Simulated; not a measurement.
# SnSe4Cu2Hg, PBE: a self-consistent calculation at fixed positions

Program: an electronic-structure code (development build), plane waves with its own PAW datasets. The cell is a slab in vacuum. It was generated, and needn't be a real material.

## Input

Lengths are in Å, energies in eV and positions fractional. Keys for the starting density, mixing and convergence are left out.

```yaml
crystal:
  lattice:
    - [5.945313, 0.0, 0.0]
    - [2.965115, 6.46068, 0.0]
    - [0.0, 0.0, 22.1754341]
  atoms:
    - { symbol: Sn, position: [0.653889, 0.758578, 0.50696458] }
    - { symbol: Se, position: [0.559314, 0.421168, 0.53917472] }
    - { symbol: Se, position: [0.802149, 0.885936, 0.61184321] }
    - { symbol: Se, position: [0.894811, 0.627509, 0.42425842] }
    - { symbol: Se, position: [0.202524, 0.093155, 0.47441992] }
    - { symbol: Cu, position: [0.935296, 0.131354, 0.58631266] }
    - { symbol: Cu, position: [0.369158, 0.391985, 0.44514159] }
    - { symbol: Hg, position: [0.015234, 0.950255, 0.38815679] }
kpoints:
  mp_grid: { grid: [4, 3, 1], shift: [0.0, 0.5, 0.0] }
magnetization:
  spin_polarized: false
scf:
  occupations: { method: fermi_dirac }
hamiltonian:
  pseudopotentials: { kind: paw }
  xc: pbe
basis:
  ecutwfc: 420
efield:
  axis: 3
  dipole_correction: true
  amplitude: 0.04
```

## Result

- Free energy: -54962.0978 eV per cell, -6870.2622 eV per atom (its zero depends on the PAW datasets)
- Energy extrapolated to zero smearing: -54962.0234 eV per cell
- Valence electrons: 136
- k-points at the start of the run: 7
- Spin: not polarised

Electrons near each atom are the smooth valence density's integral over a sphere (radii in Å: Sn 1.40, Se 1.40, Cu 1.40, Hg 1.40). The spheres may overlap, only waves up to 11 Å⁻¹ are summed, and the values aren't ionic charges.

| Atom | Electrons |
|---|---|
| Sn 1 | 12.25 |
| Se 2 | 14.88 |
| Se 3 | 14.87 |
| Se 4 | 15.12 |
| Se 5 | 14.82 |
| Cu 6 | 18.25 |
| Cu 7 | 18.16 |
| Hg 8 | 18.48 |

Long-wave Fourier components of the smooth valence density, as its integral over the cell times exp(-iG·r), in electrons:

| h k l | d, Å | Re | Im |
|---|---|---|---|
| 0 0 1 | 22.175 | -120 | -4.47 |
| 0 0 2 | 11.088 | 79.2 | 8.06 |
| 0 0 3 | 7.392 | -29.9 | -10.4 |
| 0 1 0 | 6.461 | 16.0 | -1.50 |
| 0 1 1 | 6.203 | -4.79 | 10.1 |
| 0 1 -1 | 6.203 | -14.6 | -3.07 |
| 0 1 2 | 5.582 | -13.7 | -19.8 |
| 0 1 -2 | 5.582 | 2.92 | 3.85 |
| 0 0 4 | 5.544 | -10.2 | 11.7 |
| 1 0 0 | 5.403 | 21.1 | 15.5 |
| 1 1 0 | 5.399 | 14.6 | 11.2 |
| 1 0 1 | 5.250 | -30.6 | -16.5 |
| 1 0 -1 | 5.250 | 3.56 | -6.36 |
| 1 1 1 | 5.245 | -8.93 | -3.61 |

This state isn't known to be the ground state.
